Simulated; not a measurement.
# Lu2V2, PBEsol +U: a self-consistent calculation at fixed positions

Program: an electronic-structure code (development build), plane waves with its own PAW datasets. The cell is a known structure type with other elements put in, at an estimated volume. It was generated, and needn't be a real material.

## Input

Lengths are in Å, energies in eV and positions fractional. Keys for the starting density, mixing and convergence are left out.

```yaml
crystal:
  lattice:
    - [3.484703, 0.0, 3.484703]
    - [0.0, 3.484703, 0.0]
    - [3.484703, 0.0, -3.484703]
  atoms:
    - { symbol: Lu, position: [0.0, 0.0, 0.0] }
    - { symbol: Lu, position: [0.5, 0.0, 0.5] }
    - { symbol: V, position: [0.0, 0.5, 0.5] }
    - { symbol: V, position: [0.5, 0.5, 0.0] }
kpoints:
  mp_grid: { grid: [4, 5, 4], shift: [0.0, 0.0, 0.0] }
magnetization:
  spin_polarized: true
  magnetic_field: 2.78
scf:
  occupations: { method: fermi_dirac, width: 0.0712 }
hamiltonian:
  pseudopotentials: { kind: paw }
  xc: pbesol
  hubbard:
    projectors: all-electron-ortho-atomic
    sites: [{ species: V, l: d, u_eff: 1.39 }]
basis:
  ecutwfc: 420
```

## Result

- Free energy: -34989.8746 eV per cell, -8747.4686 eV per atom (its zero depends on the PAW datasets)
- Energy extrapolated to zero smearing: -34989.8577 eV per cell
- Valence electrons: 76
- k-points at the start of the run: 18
- Spin: collinear
- Total spin moment of the cell: about 7.7 μB

Electrons near each atom are the smooth valence density's integral over a sphere (radii in Å: Lu 1.40, V 1.40). The spheres may overlap, only waves up to 11 Å⁻¹ are summed, and the values aren't ionic charges. The spin moments are the program's own, from other spheres that don't overlap.

| Atom | Electrons | Spin moment, μB |
|---|---|---|
| Lu 1 | 23.01 | 0.26 |
| Lu 2 | 23.01 | 0.26 |
| V 3 | 11.98 | 2.82 |
| V 4 | 11.98 | 2.82 |

Long-wave Fourier components of the smooth valence density, as its integral over the cell times exp(-iG·r), in electrons:

| h k l | d, Å | Re | Im |
|---|---|---|---|
| 0 1 0 | 3.485 | 18.8 | 0.00 |
| 1 0 1 | 3.485 | 18.8 | 0.00 |
| 1 0 -1 | 3.485 | 18.8 | 0.00 |
| 0 0 2 | 2.464 | 44.3 | 0.00 |
| 1 1 1 | 2.464 | 44.3 | 0.00 |
| 1 1 -1 | 2.464 | 44.3 | 0.00 |
| 1 -1 1 | 2.464 | 44.3 | 0.00 |
| 1 -1 -1 | 2.464 | 44.3 | 0.00 |
| 2 0 0 | 2.464 | 44.3 | 0.00 |
| 0 1 2 | 2.012 | 13.7 | 0.00 |
| 0 1 -2 | 2.012 | 13.7 | 0.00 |
| 2 1 0 | 2.012 | 13.7 | 0.00 |
| 2 -1 0 | 2.012 | 13.7 | 0.00 |
| 0 2 0 | 1.742 | 31.1 | 0.00 |

This state isn't known to be the ground state.
